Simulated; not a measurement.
# Er2Hg2, a composed functional: a self-consistent calculation at fixed positions

Program: an electronic-structure code (development build), plane waves with its own PAW datasets. The cell is disordered. It was generated, and needn't be a real material.

## Input

Lengths are in Å, energies in eV and positions fractional. Keys for the starting density, mixing and convergence are left out.

```yaml
crystal:
  lattice:
    - [3.956212, 0.365185, -0.228398]
    - [0.163362, 5.043895, -0.099426]
    - [-0.306029, 0.368244, 5.39116]
  atoms:
    - { symbol: Er, position: [0.160201, 0.984832, 0.803376] }
    - { symbol: Er, position: [0.694179, 0.028434, 0.280767] }
    - { symbol: Hg, position: [0.483902, 0.468656, 0.628813] }
    - { symbol: Hg, position: [0.916871, 0.507325, 0.035292] }
kpoints:
  mp_grid: { grid: [5, 4, 4], shift: [0.5, 0.5, 0.0] }
magnetization:
  spin_polarized: false
scf:
  occupations: { method: gaussian, width: 0.1239 }
  lower_state_search: "off"
hamiltonian:
  pseudopotentials: { kind: paw }
  xc: { exchange: { slater: 0.2, rpbe: 0.8 }, correlation: lyp }
basis:
  ecutwfc: 420
```

## Result

- Free energy: -51516.5659 eV per cell, -12879.1415 eV per atom (its zero depends on the PAW datasets)
- Energy extrapolated to zero smearing: -51516.3670 eV per cell
- Valence electrons: 84
- k-points at the start of the run: 40
- Spin: not polarised

Electrons near each atom are the smooth valence density's integral over a sphere (radii in Å: Er 1.40, Hg 1.40). The spheres may overlap, only waves up to 11 Å⁻¹ are summed, and the values aren't ionic charges.

| Atom | Electrons |
|---|---|
| Er 1 | 20.12 |
| Er 2 | 20.08 |
| Hg 3 | 18.70 |
| Hg 4 | 18.74 |

Long-wave Fourier components of the smooth valence density, as the integral over the cell of the density times exp(-iG·r), in electrons:

| h k l | d, Å | Re | Im |
|---|---|---|---|
| 0 0 1 | 5.371 | 7.46 | 7.89 |
| 0 1 0 | 4.999 | 3.49 | -4.02 |
| 1 0 0 | 3.923 | 1.30 | 7.53 |
| 0 1 1 | 3.775 | -4.17 | -3.83 |
| 0 1 -1 | 3.553 | 0.15 | 10.9 |
| 1 0 -1 | 3.355 | -4.51 | -0.15 |
| 1 1 0 | 3.303 | 7.70 | 0.83 |
| 1 0 1 | 3.009 | 50.1 | 1.15 |
| 1 -1 0 | 2.907 | 1.09 | -8.05 |
| 1 1 -1 | 2.886 | -35.6 | -35.6 |
| 1 1 1 | 2.746 | 5.52 | 6.79 |
| 1 -1 -1 | 2.695 | -36.0 | -34.1 |
| 0 0 2 | 2.686 | -13.5 | -2.63 |
| 0 2 0 | 2.499 | 44.5 | 0.96 |

This state isn't known to be the ground state. Spin polarisation was switched off, and a magnetic state may lie much lower.
